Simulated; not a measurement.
# O6Sr2ReLa, a composed functional: a self-consistent calculation at fixed positions

Program: an electronic-structure code (development build), plane waves with its own PAW datasets. The cell is a known structure type with other elements put in, at an estimated volume. It was generated, and needn't be a real material.

## Input

Lengths are in Å, energies in eV and positions fractional. Keys for the starting density, mixing and convergence are left out.

```yaml
crystal:
  lattice:
    - [0.0, 4.1388108, 4.1388108]
    - [4.1388108, 0.0, 4.1388108]
    - [4.1388108, 4.1388108, 0.0]
  atoms:
    - { symbol: O, position: [0.75, 0.25, 0.25] }
    - { symbol: O, position: [0.25, 0.75, 0.25] }
    - { symbol: O, position: [0.25, 0.75, 0.75] }
    - { symbol: O, position: [0.75, 0.25, 0.75] }
    - { symbol: O, position: [0.25, 0.25, 0.75] }
    - { symbol: O, position: [0.75, 0.75, 0.25] }
    - { symbol: Sr, position: [0.25, 0.25, 0.25] }
    - { symbol: Sr, position: [0.75, 0.75, 0.75] }
    - { symbol: Re, position: [0.0, 0.0, 0.0] }
    - { symbol: La, position: [0.5, 0.5, 0.5] }
kpoints:
  mp_grid: { grid: [4, 4, 4], shift: [0.0, 0.0, 0.0] }
magnetization:
  spin_polarized: false
scf:
  occupations: { method: fermi_dirac }
  lower_state_search: "off"
hamiltonian:
  pseudopotentials: { kind: paw }
  xc: { exchange: { pbe: 0.8, rpw86: 0.2 }, correlation: lda }
basis:
  ecutwfc: 420
```

## Result

- Free energy: -27950.4671 eV per cell, -2795.0467 eV per atom (its zero depends on the PAW datasets)
- Energy extrapolated to zero smearing: -27950.3670 eV per cell
- Valence electrons: 82
- k-points at the start of the run: 8
- Spin: not polarised

Electrons near each atom are the smooth valence density's integral over a sphere (radii in Å: O 0.95, Sr 1.40, Re 1.40, La 1.40). The spheres may overlap, only waves up to 11 Å⁻¹ are summed, and the values aren't ionic charges.

| Atom | Electrons |
|---|---|
| O 1 | 5.77 |
| O 2 | 5.77 |
| O 3 | 5.77 |
| O 4 | 5.77 |
| O 5 | 5.77 |
| O 6 | 5.77 |
| Sr 7 | 7.96 |
| Sr 8 | 7.96 |
| Re 9 | 13.73 |
| La 10 | 9.39 |

Long-wave Fourier components of the smooth valence density, as its integral over the cell times exp(-iG·r), in electrons:

| h k l | d, Å | Re | Im |
|---|---|---|---|
| 0 0 1 | 4.779 | 4.08 | 0.00 |
| 0 1 0 | 4.779 | 4.08 | 0.00 |
| 1 0 0 | 4.779 | 4.08 | 0.00 |
| 1 1 1 | 4.779 | 4.08 | 0.00 |
| 0 1 1 | 4.139 | 15.0 | 0.00 |
| 1 0 1 | 4.139 | 15.0 | 0.00 |
| 1 1 0 | 4.139 | 15.0 | 0.00 |
| 0 1 -1 | 2.927 | 11.9 | 0.00 |
| 1 0 -1 | 2.927 | 11.9 | 0.00 |
| 1 1 2 | 2.927 | 11.9 | 0.00 |
| 1 2 1 | 2.927 | 11.9 | 0.00 |
| 1 -1 0 | 2.927 | 11.9 | 0.00 |
| 2 1 1 | 2.927 | 11.9 | 0.00 |
| 1 1 -1 | 2.496 | 3.56 | 0.00 |

This state isn't known to be the ground state.
